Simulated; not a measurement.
# Mo4S8Al, LDA: a self-consistent calculation at fixed positions

Program: an electronic-structure code (development build), plane waves with its own PAW datasets. The cell is a crystal's, with a point defect. It was generated, and needn't be a real material.

## Input

Lengths are in Å, energies in eV and positions fractional. Keys for the starting density, mixing and convergence are left out.

```yaml
crystal:
  lattice:
    - [3.52237, 1.929138, 5.525562]
    - [-3.547923, 1.882486, 5.558158]
    - [-0.053179, -3.993421, 5.607039]
  atoms:
    - { symbol: Mo, position: [0.451495, 0.380778, 0.386245], spin: 2.0 }
    - { symbol: Mo, position: [0.376468, 0.797688, 0.406056], spin: 2.0 }
    - { symbol: Mo, position: [0.369896, 0.444462, 0.828533], spin: 2.0 }
    - { symbol: Mo, position: [0.801767, 0.399125, 0.394512], spin: 2.0 }
    - { symbol: S, position: [0.678995, 0.674942, 0.577036] }
    - { symbol: S, position: [0.622252, 0.117401, 0.603426] }
    - { symbol: S, position: [0.639321, 0.626435, 0.098057] }
    - { symbol: S, position: [0.106984, 0.661842, 0.616365] }
    - { symbol: S, position: [0.098109, 0.163048, 0.136291] }
    - { symbol: S, position: [0.140665, 0.589507, 0.087842] }
    - { symbol: S, position: [0.194248, 0.10814, 0.608315] }
    - { symbol: S, position: [0.567263, 0.144964, 0.115759] }
    - { symbol: Al, position: [0.994191, 0.973454, 0.990548] }
kpoints:
  mp_grid: { grid: [3, 3, 3], shift: [0.0, 0.0, 0.5] }
magnetization:
  spin_polarized: true
scf:
  occupations: { method: gaussian, width: 0.0111 }
hamiltonian:
  pseudopotentials: { kind: paw }
  xc: lda
total_charge: 2
basis:
  ecutwfc: 420
```

## Result

- Free energy: -26866.5737 eV per cell, -2066.6595 eV per atom (its zero depends on the PAW datasets)
- Energy extrapolated to zero smearing: -26866.5737 eV per cell
- Valence electrons: 105
- k-points at the start of the run: 14
- Spin: collinear
- Total spin moment of the cell: about 1.0 μB

Electrons near each atom are the smooth valence density's integral over a sphere (radii in Å: Mo 1.40, S 1.32, Al 1.40). The spheres may overlap, only waves up to 11 Å⁻¹ are summed, and the values aren't ionic charges. The spin moments are the program's own, from other spheres that don't overlap.

| Atom | Electrons | Spin moment, μB |
|---|---|---|
| Mo 1 | 13.42 | 0.07 |
| Mo 2 | 13.11 | 0.06 |
| Mo 3 | 13.00 | 0.24 |
| Mo 4 | 12.96 | 0.10 |
| S 5 | 5.25 | 0.02 |
| S 6 | 5.90 | 0.00 |
| S 7 | 5.64 | 0.02 |
| S 8 | 5.79 | 0.00 |
| S 9 | 5.26 | 0.00 |
| S 10 | 5.74 | 0.02 |
| S 11 | 5.33 | 0.01 |
| S 12 | 5.32 | 0.00 |
| Al 13 | 2.25 | 0.01 |

Long-wave Fourier components of the smooth valence density, as its integral over the cell times exp(-iG·r), in electrons:

| h k l | d, Å | Re | Im |
|---|---|---|---|
| 1 0 0 | 5.694 | -22.4 | -9.66 |
| 0 1 0 | 5.664 | -22.9 | -7.14 |
| 0 0 1 | 5.599 | -20.7 | -11.4 |
| 1 1 1 | 5.562 | -23.3 | 9.70 |
| 0 1 1 | 4.970 | 0.39 | 0.01 |
| 1 0 1 | 4.894 | 16.7 | -1.03 |
| 1 1 0 | 4.767 | 13.3 | 0.47 |
| 1 -1 0 | 3.535 | 1.62 | -3.06 |
| 1 0 -1 | 3.456 | 1.32 | -5.82 |
| 1 1 2 | 3.442 | 1.91 | 9.84 |
| 1 2 1 | 3.425 | 4.74 | -4.86 |
| 0 1 -1 | 3.417 | 4.14 | -2.51 |
| 2 1 1 | 3.413 | 7.29 | 3.57 |
| 1 -1 -1 | 3.010 | 13.0 | -1.40 |

This state isn't known to be the ground state.
